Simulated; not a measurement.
# Ta2I4O2, r2SCAN: a self-consistent calculation at fixed positions

Program: an electronic-structure code (development build), plane waves with its own PAW datasets. The cell matches entry 2004011 of the Crystallography Open Database, at 1.029 times its volume per atom.

## Input

Lengths are in Å, energies in eV and positions fractional. Keys for the starting density, mixing and convergence are left out.

```yaml
crystal:
  lattice:
    - [0.0, 3.899244, 0.0]
    - [7.724699, -1.949622, 0.0]
    - [1.994007, 0.0, -7.268909]
  atoms:
    - { symbol: Ta, position: [0.00031, 0.00062, 0.7074] }
    - { symbol: Ta, position: [0.99969, 0.99938, 0.2926] }
    - { symbol: I, position: [0.12782, 0.25564, 0.9322] }
    - { symbol: I, position: [0.87218, 0.74436, 0.0678] }
    - { symbol: I, position: [0.15473, 0.30946, 0.4143] }
    - { symbol: I, position: [0.84527, 0.69054, 0.5857] }
    - { symbol: O, position: [0.4977, 0.9954, 0.707] }
    - { symbol: O, position: [0.5023, 0.0046, 0.293] }
kpoints:
  mp_grid: { grid: [5, 3, 3], shift: [0.0, 0.5, 0.0] }
magnetization:
  spin_polarized: false
scf:
  occupations: { method: gaussian, width: 0.0109 }
  lower_state_search: "off"
hamiltonian:
  pseudopotentials: { kind: paw }
  xc: r2scan
basis:
  ecutwfc: 500
```

## Result

- Free energy: -51144.3721 eV per cell, -6393.0465 eV per atom (its zero depends on the PAW datasets)
- Energy extrapolated to zero smearing: -51144.3721 eV per cell
- Valence electrons: 106
- k-points at the start of the run: 23
- Spin: not polarised

Electrons near each atom are the smooth valence density's integral over a sphere (radii in Å: Ta 1.40, I 1.40, O 0.95). The spheres may overlap, only waves up to 11 Å⁻¹ are summed, and the values aren't ionic charges.

| Atom | Electrons |
|---|---|
| Ta 1 | 11.32 |
| Ta 2 | 11.32 |
| I 3 | 15.14 |
| I 4 | 15.14 |
| I 5 | 15.16 |
| I 6 | 15.16 |
| O 7 | 5.78 |
| O 8 | 5.78 |

Long-wave Fourier components of the smooth valence density, as the integral over the cell of the density times exp(-iG·r), in electrons:

| h k l | d, Å | Re | Im |
|---|---|---|---|
| 0 1 0 | 7.449 | 21.8 | 0.00 |
| 0 0 1 | 7.269 | -7.37 | 0.00 |
| 0 1 1 | 6.066 | -2.53 | 0.00 |
| 0 1 -1 | 4.627 | 1.56 | 0.00 |
| 1 0 0 | 3.772 | 36.1 | 0.00 |
| 1 -1 0 | 3.772 | 36.1 | 0.00 |
| 0 2 1 | 3.741 | -6.43 | 0.00 |
| 0 2 0 | 3.725 | -15.3 | 0.00 |
| 0 1 2 | 3.672 | 10.7 | 0.00 |
| 0 0 2 | 3.635 | 4.82 | 0.00 |
| 1 0 1 | 3.444 | -0.75 | 0.00 |
| 1 -1 -1 | 3.444 | -0.75 | 0.00 |
| 1 0 -1 | 3.260 | 4.43 | 0.00 |
| 1 -1 1 | 3.260 | 4.43 | 0.00 |

This state isn't known to be the ground state.
